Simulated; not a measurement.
# Zn4O4Tl4, a composed functional: a self-consistent calculation at fixed positions

Program: an electronic-structure code (development build), plane waves with its own PAW datasets. The cell is a known structure type with other elements put in, at an estimated volume. It was generated, and needn't be a real material.

## Input

Lengths are in Å, energies in eV and positions fractional. Keys for the starting density, mixing and convergence are left out.

```yaml
crystal:
  lattice:
    - [0.0, 0.0, 5.044648]
    - [4.459664, -4.459664, 2.522324]
    - [4.459664, 4.459664, -2.522324]
  atoms:
    - { symbol: Zn, position: [0.1457, 0.0, 0.2914] }
    - { symbol: Zn, position: [0.1457, 0.7086, 0.0] }
    - { symbol: Zn, position: [0.8543, 0.0, 0.7086] }
    - { symbol: Zn, position: [0.8543, 0.2914, 0.0] }
    - { symbol: O, position: [0.0, 0.2893, 0.2893] }
    - { symbol: O, position: [0.2893, 0.7107, 0.2893] }
    - { symbol: O, position: [0.0, 0.7107, 0.7107] }
    - { symbol: O, position: [0.7107, 0.2893, 0.7107] }
    - { symbol: Tl, position: [0.1837, 0.3163, 0.6837] }
    - { symbol: Tl, position: [0.5, 0.3163, 0.3163] }
    - { symbol: Tl, position: [0.8163, 0.6837, 0.3163] }
    - { symbol: Tl, position: [0.5, 0.6837, 0.6837] }
kpoints:
  mp_grid: { grid: [4, 3, 3], shift: [0.5, 0.0, 0.0] }
magnetization:
  spin_polarized: false
scf:
  occupations: { method: fermi_dirac }
  lower_state_search: "off"
hamiltonian:
  pseudopotentials: { kind: paw }
  xc:
    exchange: { pbe: { weight: 1.0, kappa: 0.995, mu: 0.1865 } }
    correlation: lda
basis:
  ecutwfc: 420
```

## Result

- Free energy: -61595.9830 eV per cell, -5132.9986 eV per atom (its zero depends on the PAW datasets)
- Energy extrapolated to zero smearing: -61595.9289 eV per cell
- Valence electrons: 124
- k-points at the start of the run: 12
- Spin: not polarised

Electrons near each atom are the smooth valence density's integral over a sphere (radii in Å: Zn 1.40, O 0.95, Tl 1.40). The spheres may overlap, only waves up to 11 Å⁻¹ are summed, and the values aren't ionic charges.

| Atom | Electrons |
|---|---|
| Zn 1 | 12.00 |
| Zn 2 | 12.00 |
| Zn 3 | 12.00 |
| Zn 4 | 12.00 |
| O 5 | 5.75 |
| O 6 | 5.75 |
| O 7 | 5.75 |
| O 8 | 5.75 |
| Tl 9 | 11.37 |
| Tl 10 | 11.37 |
| Tl 11 | 11.37 |
| Tl 12 | 11.37 |

Long-wave Fourier components of the smooth valence density, as its integral over the cell times exp(-iG·r), in electrons:

| h k l | d, Å | Re | Im |
|---|---|---|---|
| 0 0 1 | 6.307 | -7.21 | 0.00 |
| 0 1 0 | 6.307 | -7.21 | 0.00 |
| 0 1 1 | 4.460 | -2.78 | 0.00 |
| 0 1 -1 | 4.460 | -2.78 | 0.00 |
| 1 0 0 | 4.391 | 20.8 | 0.00 |
| 1 0 -1 | 4.391 | 20.8 | 0.00 |
| 1 1 0 | 4.391 | 20.8 | 0.00 |
| 1 1 -1 | 4.391 | 20.8 | 0.00 |
| 0 0 2 | 3.154 | -33.7 | 0.00 |
| 0 2 0 | 3.154 | -33.7 | 0.00 |
| 0 1 2 | 2.821 | -7.37 | 0.00 |
| 0 1 -2 | 2.821 | -7.37 | 0.00 |
| 0 2 1 | 2.821 | -7.37 | 0.00 |
| 0 2 -1 | 2.821 | -7.37 | 0.00 |

This state isn't known to be the ground state.
